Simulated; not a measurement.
# S2Mn2F8, PBE: a self-consistent calculation at fixed positions

Program: an electronic-structure code (development build), plane waves with its own PAW datasets. The cell is a known structure type with other elements put in, then strained and with its atoms displaced. It was generated, and needn't be a real material.

## Input

Lengths are in Å, energies in eV and positions fractional. Keys for the starting density, mixing and convergence are left out.

```yaml
crystal:
  lattice:
    - [5.788569, 0.071305, -0.059075]
    - [0.060813, 5.015991, -0.012339]
    - [-1.855529, -0.035946, 5.614432]
  atoms:
    - { symbol: S, position: [0.513972, 0.500342, 0.998742] }
    - { symbol: S, position: [0.510322, 0.001602, 0.490473] }
    - { symbol: Mn, position: [0.034157, 0.499607, 0.508944] }
    - { symbol: Mn, position: [0.991024, 0.012285, 0.999676] }
    - { symbol: F, position: [0.888991, 0.776696, 0.661758] }
    - { symbol: F, position: [0.116008, 0.255091, 0.834181] }
    - { symbol: F, position: [0.127165, 0.229054, 0.338507] }
    - { symbol: F, position: [0.879256, 0.762371, 0.163531] }
    - { symbol: F, position: [0.286381, 0.645921, 0.622119] }
    - { symbol: F, position: [0.678583, 0.141261, 0.90306] }
    - { symbol: F, position: [0.685446, 0.345089, 0.375872] }
    - { symbol: F, position: [0.276938, 0.841399, 0.099313] }
kpoints:
  mp_grid: { grid: [4, 4, 3], shift: [0.0, 0.0, 0.5] }
magnetization:
  spin_polarized: false
scf:
  occupations: { method: fermi_dirac }
  lower_state_search: "off"
hamiltonian:
  pseudopotentials: { kind: paw }
  xc: pbe
basis:
  ecutwfc: 420
```

## Result

- Free energy: -16057.3758 eV per cell, -1338.1146 eV per atom (its zero depends on the PAW datasets)
- Energy extrapolated to zero smearing: -16057.0794 eV per cell
- Valence electrons: 98
- k-points at the start of the run: 26
- Spin: not polarised

Electrons near each atom are the smooth valence density's integral over a sphere (radii in Å: S 1.32, Mn 1.40, F 0.96). The spheres may overlap, only waves up to 11 Å⁻¹ are summed, and the values aren't ionic charges.

| Atom | Electrons |
|---|---|
| S 1 | 4.77 |
| S 2 | 4.75 |
| Mn 3 | 15.82 |
| Mn 4 | 15.62 |
| F 5 | 6.65 |
| F 6 | 6.67 |
| F 7 | 6.68 |
| F 8 | 6.67 |
| F 9 | 6.81 |
| F 10 | 6.66 |
| F 11 | 6.59 |
| F 12 | 6.68 |

Long-wave Fourier components of the smooth valence density, as its integral over the cell times exp(-iG·r), in electrons:

| h k l | d, Å | Re | Im |
|---|---|---|---|
| 0 0 1 | 5.595 | 1.15 | 0.42 |
| 1 0 0 | 5.477 | 27.7 | -2.54 |
| 0 1 0 | 5.015 | 2.23 | -0.86 |
| 1 0 -1 | 4.758 | -1.81 | 2.38 |
| 0 1 -1 | 3.743 | 26.9 | 0.81 |
| 1 1 0 | 3.739 | 3.67 | 5.56 |
| 0 1 1 | 3.726 | 25.0 | -1.45 |
| 1 -1 0 | 3.659 | -0.39 | 2.70 |
| 1 1 -1 | 3.491 | 33.4 | -1.26 |
| 1 -1 -1 | 3.413 | 32.3 | 0.08 |
| 1 0 1 | 3.402 | 1.41 | 4.33 |
| 1 0 -2 | 2.900 | 13.8 | 2.69 |
| 2 0 -1 | 2.850 | 0.56 | 2.48 |
| 1 1 1 | 2.830 | 13.8 | -3.96 |

This state isn't known to be the ground state.
